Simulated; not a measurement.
# Cu2Ce2Sn2, a composed functional: a self-consistent calculation at fixed positions

Program: an electronic-structure code (development build), plane waves with its own PAW datasets. The cell is a slab in vacuum. It was generated, and needn't be a real material.

## Input

Lengths are in Å, energies in eV and positions fractional. Keys for the starting density, mixing and convergence are left out.

```yaml
crystal:
  lattice:
    - [4.651312, 0.0, 0.0]
    - [2.33822, 3.99773, 0.0]
    - [0.0, 0.0, 23.41808831]
  atoms:
    - { symbol: Cu, position: [0.393293, 0.319821, 0.36296729] }
    - { symbol: Cu, position: [0.619444, 0.698344, 0.54565843] }
    - { symbol: Ce, position: [0.062625, 0.953838, 0.63703271] }
    - { symbol: Ce, position: [0.07186, 0.000642, 0.46252005] }
    - { symbol: Sn, position: [0.302465, 0.325155, 0.55472391] }
    - { symbol: Sn, position: [0.636837, 0.690627, 0.38179381] }
kpoints:
  mp_grid: { grid: [5, 5, 1], shift: [0.0, 0.0, 0.0] }
magnetization:
  spin_polarized: false
scf:
  occupations: { method: cold, width: 0.0441 }
  lower_state_search: "off"
hamiltonian:
  pseudopotentials: { kind: paw }
  xc: { exchange: rpw86, correlation: none }
efield:
  axis: 3
  dipole_correction: true
basis:
  ecutwfc: 420
```

## Result

- Free energy: -38323.7692 eV per cell, -6387.2949 eV per atom (its zero depends on the PAW datasets)
- Energy extrapolated to zero smearing: -38323.7663 eV per cell
- Valence electrons: 90
- k-points at the start of the run: 13
- Spin: not polarised

Electrons near each atom are the smooth valence density's integral over a sphere (radii in Å: Cu 1.40, Ce 1.40, Sn 1.40). The spheres may overlap, only waves up to 11 Å⁻¹ are summed, and the values aren't ionic charges.

| Atom | Electrons |
|---|---|
| Cu 1 | 18.32 |
| Cu 2 | 18.52 |
| Ce 3 | 9.24 |
| Ce 4 | 9.27 |
| Sn 5 | 12.47 |
| Sn 6 | 12.38 |

Long-wave Fourier components of the smooth valence density, as its integral over the cell times exp(-iG·r), in electrons:

| h k l | d, Å | Re | Im |
|---|---|---|---|
| 0 0 1 | 23.418 | -72.8 | -7.54 |
| 0 0 2 | 11.709 | 32.6 | 7.22 |
| 0 0 3 | 7.806 | 5.60 | 3.89 |
| 0 0 4 | 5.854 | -22.2 | -21.1 |
| 0 0 5 | 4.684 | 15.5 | 34.6 |
| 1 1 0 | 4.026 | -9.64 | -4.41 |
| 1 0 0 | 4.015 | -22.4 | -6.45 |
| 0 1 0 | 3.998 | -7.36 | 2.99 |
| 1 1 1 | 3.968 | 16.4 | 12.2 |
| 1 1 -1 | 3.968 | 1.38 | 1.78 |
| 1 0 1 | 3.957 | 16.6 | 16.5 |
| 1 0 -1 | 3.957 | 19.0 | -8.81 |
| 0 1 1 | 3.941 | -1.58 | 2.90 |
| 0 1 -1 | 3.941 | 13.5 | -12.6 |

This state isn't known to be the ground state.
